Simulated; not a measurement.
# Y2V2O8, a composed functional: a self-consistent calculation at fixed positions

Program: an electronic-structure code (development build), plane waves with its own PAW datasets. The cell matches entry 9011137 of the Crystallography Open Database, at 1.042 times its volume per atom.

## Input

Lengths are in Å, energies in eV and positions fractional. Keys for the starting density, mixing and convergence are left out.

```yaml
crystal:
  lattice:
    - [-3.60935231, 3.60935231, 3.18809223]
    - [3.60935231, -3.60935231, 3.18809223]
    - [3.60935231, 3.60935231, -3.18809223]
  atoms:
    - { symbol: "Y", position: [0.875, 0.125, 0.75] }
    - { symbol: "Y", position: [0.125, 0.875, 0.25] }
    - { symbol: V, position: [0.625, 0.375, 0.25] }
    - { symbol: V, position: [0.375, 0.625, 0.75] }
    - { symbol: O, position: [0.6353, 0.2001, 0.4352] }
    - { symbol: O, position: [0.2001, 0.2649, 0.5648] }
    - { symbol: O, position: [0.2649, 0.2001, 0.0648] }
    - { symbol: O, position: [0.2001, 0.6353, 0.9352] }
    - { symbol: O, position: [0.3647, 0.7999, 0.5648] }
    - { symbol: O, position: [0.7999, 0.3647, 0.0648] }
    - { symbol: O, position: [0.7351, 0.7999, 0.9352] }
    - { symbol: O, position: [0.7999, 0.7351, 0.4352] }
kpoints:
  mp_grid: { grid: [4, 4, 4], shift: [0.0, 0.0, 0.0] }
magnetization:
  spin_polarized: false
scf:
  occupations: { method: gaussian, width: 0.0583 }
  lower_state_search: "off"
hamiltonian:
  pseudopotentials: { kind: paw }
  xc: { exchange: { pbe: 0.88, rpbe: 0.12 }, correlation: lda }
basis:
  ecutwfc: 420
```

## Result

- Free energy: -18283.4456 eV per cell, -1523.6205 eV per atom (its zero depends on the PAW datasets)
- Energy extrapolated to zero smearing: -18283.4456 eV per cell
- Valence electrons: 96
- k-points at the start of the run: 13
- Spin: not polarised

Electrons near each atom are the smooth valence density's integral over a sphere (radii in Å: Y 1.40, V 1.40, O 0.95). The spheres may overlap, only waves up to 11 Å⁻¹ are summed, and the values aren't ionic charges.

| Atom | Electrons |
|---|---|
| Y 1 | 8.82 |
| Y 2 | 8.82 |
| V 3 | 14.41 |
| V 4 | 14.41 |
| O 5 | 5.74 |
| O 6 | 5.74 |
| O 7 | 5.74 |
| O 8 | 5.74 |
| O 9 | 5.74 |
| O 10 | 5.74 |
| O 11 | 5.74 |
| O 12 | 5.74 |

Long-wave Fourier components of the smooth valence density, as its integral over the cell times exp(-iG·r), in electrons:

| h k l | d, Å | Re | Im |
|---|---|---|---|
| 1 0 -1 | 4.779 | -5.33 | 0.00 |
| 0 1 0 | 4.779 | -5.33 | 0.00 |
| 0 1 -1 | 4.779 | 5.33 | 0.00 |
| 1 0 0 | 4.779 | -5.33 | 0.00 |
| 1 -1 1 | 3.609 | -37.0 | 0.00 |
| 1 -1 -1 | 3.609 | 37.0 | 0.00 |
| 0 1 1 | 2.880 | -14.5 | 0.00 |
| 0 1 -2 | 2.880 | 14.5 | 0.00 |
| 1 0 1 | 2.880 | 14.5 | 0.00 |
| 1 0 -2 | 2.880 | 14.5 | 0.00 |
| 1 -2 0 | 2.880 | 14.5 | 0.00 |
| 1 -2 1 | 2.880 | 14.5 | 0.00 |
| 2 -1 0 | 2.880 | 14.5 | 0.00 |
| 2 -1 -1 | 2.880 | -14.5 | 0.00 |

This state isn't known to be the ground state.
